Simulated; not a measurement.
# B2Os2Nd, PBE with spin-orbit coupling: a self-consistent calculation at fixed positions

Program: an electronic-structure code (development build), plane waves with its own PAW datasets. The cell is a known structure type with other elements put in, then strained and with its atoms displaced. It was generated, and needn't be a real material.

## Input

Lengths are in Å, energies in eV and positions fractional. Keys for the starting density, mixing and convergence are left out.

```yaml
crystal:
  lattice:
    - [-0.095186, 3.79711, 0.036216]
    - [3.720822, -0.095186, -0.027575]
    - [1.845531, 1.807998, -4.505983]
  atoms:
    - { symbol: B, position: [0.361364, 0.373403, 0.250086] }
    - { symbol: B, position: [0.624746, 0.624203, 0.747467] }
    - { symbol: Os, position: [0.751838, 0.25014, 0.500123], spin: 2, spin_axis: [0.35531, 0.34809, -0.86752] }
    - { symbol: Os, position: [0.237704, 0.734959, 0.508012], spin: -2, spin_axis: [0.35531, 0.34809, -0.86752] }
    - { symbol: Nd, position: [0.980487, 0.001998, 0.997554], spin: 3, spin_axis: [0.35531, 0.34809, -0.86752] }
kpoints:
  mp_grid: { grid: [5, 5, 4], shift: [0.0, 0.0, 0.5] }
magnetization:
  noncollinear: true
  spin_orbit: true
scf:
  occupations: { method: fermi_dirac }
hamiltonian:
  pseudopotentials: { kind: paw_fr }
  xc: pbe
basis:
  ecutwfc: 420
```

## Result

- Free energy: -30478.3651 eV per cell, -6095.6730 eV per atom (its zero depends on the PAW datasets)
- Energy extrapolated to zero smearing: -30478.2825 eV per cell
- Valence electrons: 52
- k-points at the start of the run: 100
- Spin: spinor wavefunctions
- Total spin moment of the cell: about (-0.1, -0.2, -2.8) μB

Electrons near each atom are the smooth valence density's integral over a sphere (radii in Å: B 1.15, Os 1.40, Nd 1.40). The spheres may overlap, only waves up to 11 Å⁻¹ are summed, and the values aren't ionic charges. The spin moments are the program's own, under a smooth weight round each atom that overlaps its neighbours', so an atom can show some of a neighbour's spin and they needn't add up to the total.

| Atom | Electrons | Spin moment (x, y, z), μB |
|---|---|---|
| B 1 | 3.10 | 0.00, 0.00, 0.00 |
| B 2 | 3.18 | 0.00, 0.00, 0.00 |
| Os 3 | 15.49 | 0.00, 0.01, 0.09 |
| Os 4 | 15.49 | 0.00, 0.01, 0.09 |
| Nd 5 | 11.87 | -0.11, -0.18, -2.63 |

Long-wave Fourier components of the smooth valence density, as its integral over the cell times exp(-iG·r), in electrons:

| h k l | d, Å | Re | Im |
|---|---|---|---|
| 0 0 1 | 4.509 | -14.9 | 0.79 |
| 1 0 0 | 3.520 | 6.46 | 0.91 |
| 1 0 1 | 3.473 | 4.83 | 0.95 |
| 0 1 1 | 3.454 | 5.86 | -0.01 |
| 0 1 0 | 3.420 | 4.34 | -0.16 |
| 1 -1 0 | 2.724 | -8.29 | 1.11 |
| 1 1 1 | 2.590 | -7.89 | -0.04 |
| 1 0 -1 | 2.377 | 4.90 | 0.48 |
| 1 -1 -1 | 2.356 | 17.8 | 0.67 |
| 0 1 2 | 2.353 | 5.72 | 0.11 |
| 1 0 2 | 2.335 | 5.45 | 0.73 |
| 0 1 -1 | 2.322 | 6.49 | -0.05 |
| 1 -1 1 | 2.308 | 17.3 | 0.13 |
| 0 0 2 | 2.255 | 14.9 | -0.54 |

This state isn't known to be the ground state. An open f shell has many self-consistent states, and a run often ends in a higher one.
